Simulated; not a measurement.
# Pd4Ce2In, r2SCAN: a self-consistent calculation at fixed positions

Program: an electronic-structure code (development build), plane waves with its own PAW datasets. The cell is a crystal's, with a point defect. It was generated, and needn't be a real material.

## Input

Lengths are in Å, energies in eV and positions fractional. Keys for the starting density, mixing and convergence are left out.

```yaml
crystal:
  lattice:
    - [2.372418, 4.106318, 0.017442]
    - [-2.399267, 4.121819, 0.004712]
    - [0.025303, 0.025423, 9.503715]
  atoms:
    - { symbol: Pd, position: [0.377118, 0.309774, 0.567653] }
    - { symbol: Pd, position: [0.661973, 0.64454, 0.080532] }
    - { symbol: Pd, position: [0.322252, 0.321117, 0.906539] }
    - { symbol: Pd, position: [0.696295, 0.691523, 0.409756] }
    - { symbol: Ce, position: [0.330056, 0.337226, 0.262262] }
    - { symbol: Ce, position: [0.658302, 0.659801, 0.750842] }
    - { symbol: In, position: [0.988745, 0.995299, 0.013821] }
kpoints:
  mp_grid: { grid: [5, 4, 2], shift: [0.0, 0.0, 0.0] }
magnetization:
  spin_polarized: false
scf:
  occupations: { method: fermi_dirac }
  lower_state_search: standard
hamiltonian:
  pseudopotentials: { kind: paw }
  xc: r2scan
basis:
  ecutwfc: 500
```

## Result

- Free energy: -46737.0490 eV per cell, -6676.7213 eV per atom (its zero depends on the PAW datasets)
- Energy extrapolated to zero smearing: -46736.7838 eV per cell
- Valence electrons: 109
- k-points at the start of the run: 22
- Spin: not polarised

Electrons near each atom are the smooth valence density's integral over a sphere (radii in Å: Pd 1.40, Ce 1.40, In 1.40). The spheres may overlap, only waves up to 11 Å⁻¹ are summed, and the values aren't ionic charges.

| Atom | Electrons |
|---|---|
| Pd 1 | 17.14 |
| Pd 2 | 17.25 |
| Pd 3 | 17.22 |
| Pd 4 | 17.16 |
| Ce 5 | 9.20 |
| Ce 6 | 9.16 |
| In 7 | 11.47 |

Long-wave Fourier components of the smooth valence density, as its integral over the cell times exp(-iG·r), in electrons:

| h k l | d, Å | Re | Im |
|---|---|---|---|
| 0 0 1 | 9.504 | 10.5 | -1.98 |
| 0 0 2 | 4.752 | 24.7 | 2.99 |
| 0 1 0 | 4.139 | -23.0 | -1.38 |
| 1 0 0 | 4.116 | -26.2 | 3.23 |
| 1 1 0 | 4.114 | -26.9 | 2.41 |
| 0 1 -1 | 3.798 | -8.03 | 0.22 |
| 0 1 1 | 3.792 | 19.2 | 1.20 |
| 1 0 1 | 3.787 | 23.2 | -3.77 |
| 1 1 1 | 3.783 | 0.51 | -5.13 |
| 1 1 -1 | 3.768 | 22.4 | -6.59 |
| 1 0 -1 | 3.767 | -2.16 | 1.47 |
| 0 0 3 | 3.168 | 4.98 | -2.78 |
| 0 1 -2 | 3.124 | 2.17 | -0.68 |
| 1 0 2 | 3.123 | 2.64 | 2.79 |

This state isn't known to be the ground state.
